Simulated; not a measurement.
# Cd4Sb4Ca2, PBE: a self-consistent calculation at fixed positions

Program: an electronic-structure code (development build), plane waves with its own PAW datasets. The cell is disordered. It was generated, and needn't be a real material.

## Input

Lengths are in Å, energies in eV and positions fractional. Keys for the starting density, mixing and convergence are left out.

```yaml
crystal:
  lattice:
    - [5.932275, 0.975929, -0.518716]
    - [-0.463909, 6.885644, 0.113247]
    - [1.055548, 0.258312, 6.988337]
  atoms:
    - { symbol: Cd, position: [0.003719, 0.225416, 0.748864] }
    - { symbol: Cd, position: [0.742709, 0.905966, 0.612466] }
    - { symbol: Cd, position: [0.264447, 0.823566, 0.737358] }
    - { symbol: Cd, position: [0.913491, 0.532824, 0.412628] }
    - { symbol: Sb, position: [0.176238, 0.470911, 0.041417] }
    - { symbol: Sb, position: [0.365341, 0.697862, 0.333893] }
    - { symbol: Sb, position: [0.688638, 0.583696, 0.010724] }
    - { symbol: Sb, position: [0.305477, 0.160424, 0.332586] }
    - { symbol: Ca, position: [0.957879, 0.935817, 0.122981] }
    - { symbol: Ca, position: [0.49326, 0.380475, 0.667273] }
kpoints:
  mp_grid: { grid: [3, 3, 3], shift: [0.0, 0.0, 0.5] }
magnetization:
  spin_polarized: false
scf:
  occupations: { method: fermi_dirac }
  lower_state_search: "off"
hamiltonian:
  pseudopotentials: { kind: paw }
  xc: pbe
basis:
  ecutwfc: 420
```

## Result

- Free energy: -62590.6976 eV per cell, -6259.0698 eV per atom (its zero depends on the PAW datasets)
- Energy extrapolated to zero smearing: -62590.6109 eV per cell
- Valence electrons: 160
- k-points at the start of the run: 14
- Spin: not polarised

Electrons near each atom are the smooth valence density's integral over a sphere (radii in Å: Cd 1.40, Sb 1.40, Ca 1.40). The spheres may overlap, only waves up to 11 Å⁻¹ are summed, and the values aren't ionic charges.

| Atom | Electrons |
|---|---|
| Cd 1 | 18.72 |
| Cd 2 | 18.65 |
| Cd 3 | 18.70 |
| Cd 4 | 18.71 |
| Sb 5 | 13.10 |
| Sb 6 | 13.09 |
| Sb 7 | 13.07 |
| Sb 8 | 13.04 |
| Ca 9 | 8.39 |
| Ca 10 | 8.45 |

Long-wave Fourier components of the smooth valence density, as its integral over the cell times exp(-iG·r), in electrons:

| h k l | d, Å | Re | Im |
|---|---|---|---|
| 0 0 1 | 7.051 | -16.5 | 13.1 |
| 0 1 0 | 6.867 | -11.8 | 15.3 |
| 1 0 0 | 5.995 | 18.4 | -10.6 |
| 0 1 1 | 5.012 | -7.69 | 16.6 |
| 0 1 -1 | 4.832 | -16.9 | -22.9 |
| 1 1 0 | 4.736 | -7.61 | -17.0 |
| 1 0 1 | 4.719 | -3.20 | -1.60 |
| 1 0 -1 | 4.430 | 10.3 | -11.5 |
| 1 -1 0 | 4.325 | 3.98 | 11.9 |
| 1 1 1 | 4.077 | 20.2 | 17.0 |
| 1 1 -1 | 3.800 | 4.92 | -22.3 |
| 1 -1 1 | 3.725 | -6.04 | 1.90 |
| 1 -1 -1 | 3.649 | 29.0 | 5.03 |
| 0 0 2 | 3.526 | -14.8 | -4.60 |

This state isn't known to be the ground state.
